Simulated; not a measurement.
# AsAl3, r2SCAN with spin-orbit coupling: a self-consistent calculation at fixed positions

Program: an electronic-structure code (development build), plane waves with its own PAW datasets. The cell is a known structure type with other elements put in, at an estimated volume. It was generated, and needn't be a real material.

## Input

Lengths are in Å, energies in eV and positions fractional. Keys for the starting density, mixing and convergence are left out.

```yaml
crystal:
  lattice:
    - [3.881564, 0.0, 0.0]
    - [0.0, 3.881564, 0.0]
    - [0.0, 0.0, 3.881564]
  atoms:
    - { symbol: As, position: [0.0, 0.0, 0.0] }
    - { symbol: Al, position: [0.0, 0.5, 0.5] }
    - { symbol: Al, position: [0.5, 0.0, 0.5] }
    - { symbol: Al, position: [0.5, 0.5, 0.0] }
kpoints:
  mp_grid: { grid: [5, 5, 5], shift: [0.5, 0.5, 0.5] }
magnetization:
  noncollinear: true
  spin_orbit: true
scf:
  occupations: { method: fermi_dirac }
hamiltonian:
  pseudopotentials: { kind: paw_fr }
  xc: r2scan
basis:
  ecutwfc: 500
```

## Result

- Free energy: -6481.1002 eV per cell, -1620.2751 eV per atom (its zero depends on the PAW datasets)
- Energy extrapolated to zero smearing: -6481.0743 eV per cell
- Valence electrons: 24
- k-points at the start of the run: 10
- Spin: spinor wavefunctions, with every site's spin moment under 0.01 μB

Electrons near each atom are the smooth valence density's integral over a sphere (radii in Å: As 1.40, Al 1.40). The spheres may overlap, only waves up to 11 Å⁻¹ are summed, and the values aren't ionic charges.

| Atom | Electrons |
|---|---|
| As 1 | 14.33 |
| Al 2 | 2.35 |
| Al 3 | 2.35 |
| Al 4 | 2.35 |

Long-wave Fourier components of the smooth valence density, as its integral over the cell times exp(-iG·r), in electrons:

| h k l | d, Å | Re | Im |
|---|---|---|---|
| 0 0 1 | 3.882 | 10.4 | 0.00 |
| 0 1 0 | 3.882 | 10.4 | 0.00 |
| 1 0 0 | 3.882 | 10.4 | 0.00 |
| 0 1 1 | 2.745 | 9.20 | 0.00 |
| 0 1 -1 | 2.745 | 9.20 | 0.00 |
| 1 0 1 | 2.745 | 9.20 | 0.00 |
| 1 0 -1 | 2.745 | 9.20 | 0.00 |
| 1 1 0 | 2.745 | 9.20 | 0.00 |
| 1 -1 0 | 2.745 | 9.20 | 0.00 |
| 1 1 1 | 2.241 | 7.85 | 0.00 |
| 1 1 -1 | 2.241 | 7.85 | 0.00 |
| 1 -1 1 | 2.241 | 7.85 | 0.00 |
| 1 -1 -1 | 2.241 | 7.85 | 0.00 |
| 0 0 2 | 1.941 | 6.36 | 0.00 |

This state isn't known to be the ground state.
